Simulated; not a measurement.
# Cu3NbS4, PBE: a self-consistent calculation at fixed positions

Program: an electronic-structure code (development build), plane waves with its own PAW datasets. The cell is strained, with displaced atoms. It was generated, and needn't be a real material.

## Input

Lengths are in Å, energies in eV and positions fractional. Keys for the starting density, mixing and convergence are left out.

```yaml
crystal:
  lattice:
    - [5.490347, 0.001437, 0.00171]
    - [0.001437, 5.545644, 0.00758]
    - [0.00171, 0.00758, 5.591562]
  atoms:
    - { symbol: Cu, position: [0.540748, 0.977752, 0.007691] }
    - { symbol: Cu, position: [0.04487, 0.488516, 0.003718] }
    - { symbol: Cu, position: [0.979075, 0.011876, 0.471674] }
    - { symbol: Nb, position: [0.97248, 0.01785, 0.016932] }
    - { symbol: S, position: [0.231833, 0.230692, 0.242616] }
    - { symbol: S, position: [0.230619, 0.745669, 0.730284] }
    - { symbol: S, position: [0.772385, 0.795764, 0.247088] }
    - { symbol: S, position: [0.77125, 0.279204, 0.759764] }
kpoints:
  mp_grid: { grid: [4, 3, 3], shift: [0.5, 0.5, 0.0] }
magnetization:
  spin_polarized: false
scf:
  occupations: { method: fermi_dirac }
  lower_state_search: "off"
hamiltonian:
  pseudopotentials: { kind: paw }
  xc: pbe
basis:
  ecutwfc: 420
```

## Result

- Free energy: -28038.8166 eV per cell, -3504.8521 eV per atom (its zero depends on the PAW datasets)
- Energy extrapolated to zero smearing: -28038.8164 eV per cell
- Valence electrons: 94
- k-points at the start of the run: 18
- Spin: not polarised

Electrons near each atom are the smooth valence density's integral over a sphere (radii in Å: Cu 1.40, Nb 1.40, S 1.32). The spheres may overlap, only waves up to 11 Å⁻¹ are summed, and the values aren't ionic charges.

| Atom | Electrons |
|---|---|
| Cu 1 | 18.77 |
| Cu 2 | 18.76 |
| Cu 3 | 18.99 |
| Nb 4 | 12.05 |
| S 5 | 5.59 |
| S 6 | 5.25 |
| S 7 | 5.95 |
| S 8 | 5.42 |

Long-wave Fourier components of the smooth valence density, as the integral over the cell of the density times exp(-iG·r), in electrons:

| h k l | d, Å | Re | Im |
|---|---|---|---|
| 0 0 1 | 5.591 | 28.0 | -5.41 |
| 0 1 0 | 5.546 | 28.4 | -1.39 |
| 1 0 0 | 5.490 | 29.7 | 3.59 |
| 0 1 1 | 3.943 | -7.73 | -6.02 |
| 0 1 -1 | 3.932 | -6.92 | 6.96 |
| 1 0 1 | 3.919 | -6.65 | -3.74 |
| 1 0 -1 | 3.916 | -7.89 | 3.01 |
| 1 1 0 | 3.903 | -6.77 | 6.74 |
| 1 -1 0 | 3.901 | -5.88 | 17.5 |
| 1 1 1 | 3.204 | -35.9 | 13.0 |
| 1 -1 -1 | 3.201 | -36.9 | 24.0 |
| 1 -1 1 | 3.197 | -32.9 | -3.81 |
| 1 1 -1 | 3.197 | -38.6 | -4.26 |
| 0 0 2 | 2.796 | 38.3 | 0.93 |

This state isn't known to be the ground state.
